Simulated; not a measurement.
# Ba2Ti2O6, PBE: a self-consistent calculation at fixed positions

Program: an electronic-structure code (development build), plane waves with its own PAW datasets. The cell matches entry 2100859 of the Crystallography Open Database, at 1.023 times its volume per atom.

## Input

Lengths are in Å, energies in eV and positions fractional. Keys for the starting density, mixing and convergence are left out.

```yaml
crystal:
  lattice:
    - [4.03053649, 4.03053649, 0.0]
    - [4.03053649, -4.03053649, 0.0]
    - [0.0, 0.0, 4.04887635]
  atoms:
    - { symbol: Ba, position: [0.0, 0.0, 0.0] }
    - { symbol: Ba, position: [0.5, 0.5, 0.0] }
    - { symbol: Ti, position: [0.0, 0.5, 0.49] }
    - { symbol: Ti, position: [0.5, 0.0, 0.49] }
    - { symbol: O, position: [0.0, 0.5, 0.019] }
    - { symbol: O, position: [0.5, 0.0, 0.019] }
    - { symbol: O, position: [0.25, 0.25, 0.517] }
    - { symbol: O, position: [0.75, 0.75, 0.517] }
    - { symbol: O, position: [0.25, 0.75, 0.517] }
    - { symbol: O, position: [0.75, 0.25, 0.517] }
kpoints:
  mp_grid: { grid: [3, 3, 5], shift: [0.5, 0.5, 0.5] }
magnetization:
  spin_polarized: false
scf:
  occupations: { method: fermi_dirac, width: 0.0328 }
hamiltonian:
  pseudopotentials: { kind: paw }
  xc: pbe
basis:
  ecutwfc: 420
```

## Result

- Free energy: -20319.1732 eV per cell, -2031.9173 eV per atom (its zero depends on the PAW datasets)
- Energy extrapolated to zero smearing: -20319.1732 eV per cell
- Valence electrons: 80
- k-points at the start of the run: 9
- Spin: not polarised

Electrons near each atom are the smooth valence density's integral over a sphere (radii in Å: Ba 1.40, Ti 1.40, O 0.95). The spheres may overlap, only waves up to 11 Å⁻¹ are summed, and the values aren't ionic charges.

| Atom | Electrons |
|---|---|
| Ba 1 | 7.44 |
| Ba 2 | 7.44 |
| Ti 3 | 11.61 |
| Ti 4 | 11.61 |
| O 5 | 5.69 |
| O 6 | 5.69 |
| O 7 | 5.69 |
| O 8 | 5.69 |
| O 9 | 5.69 |
| O 10 | 5.69 |

Long-wave Fourier components of the smooth valence density, as its integral over the cell times exp(-iG·r), in electrons:

| h k l | d, Å | Re | Im |
|---|---|---|---|
| 0 0 1 | 4.049 | -17.0 | -0.15 |
| 1 1 0 | 4.030 | -17.1 | 0.00 |
| 1 -1 0 | 4.030 | -17.1 | 0.00 |
| 1 1 1 | 2.857 | 11.3 | 1.96 |
| 1 1 -1 | 2.857 | 11.3 | -1.96 |
| 1 -1 1 | 2.857 | 11.3 | 1.96 |
| 1 -1 -1 | 2.857 | 11.3 | -1.96 |
| 0 2 0 | 2.850 | 11.2 | 0.00 |
| 2 0 0 | 2.850 | 11.2 | 0.00 |
| 0 2 1 | 2.330 | 14.1 | -3.20 |
| 0 2 -1 | 2.330 | 14.1 | 3.20 |
| 2 0 1 | 2.330 | 14.1 | -3.20 |
| 2 0 -1 | 2.330 | 14.1 | 3.20 |
| 0 0 2 | 2.024 | 29.6 | -2.92 |

This state isn't known to be the ground state.
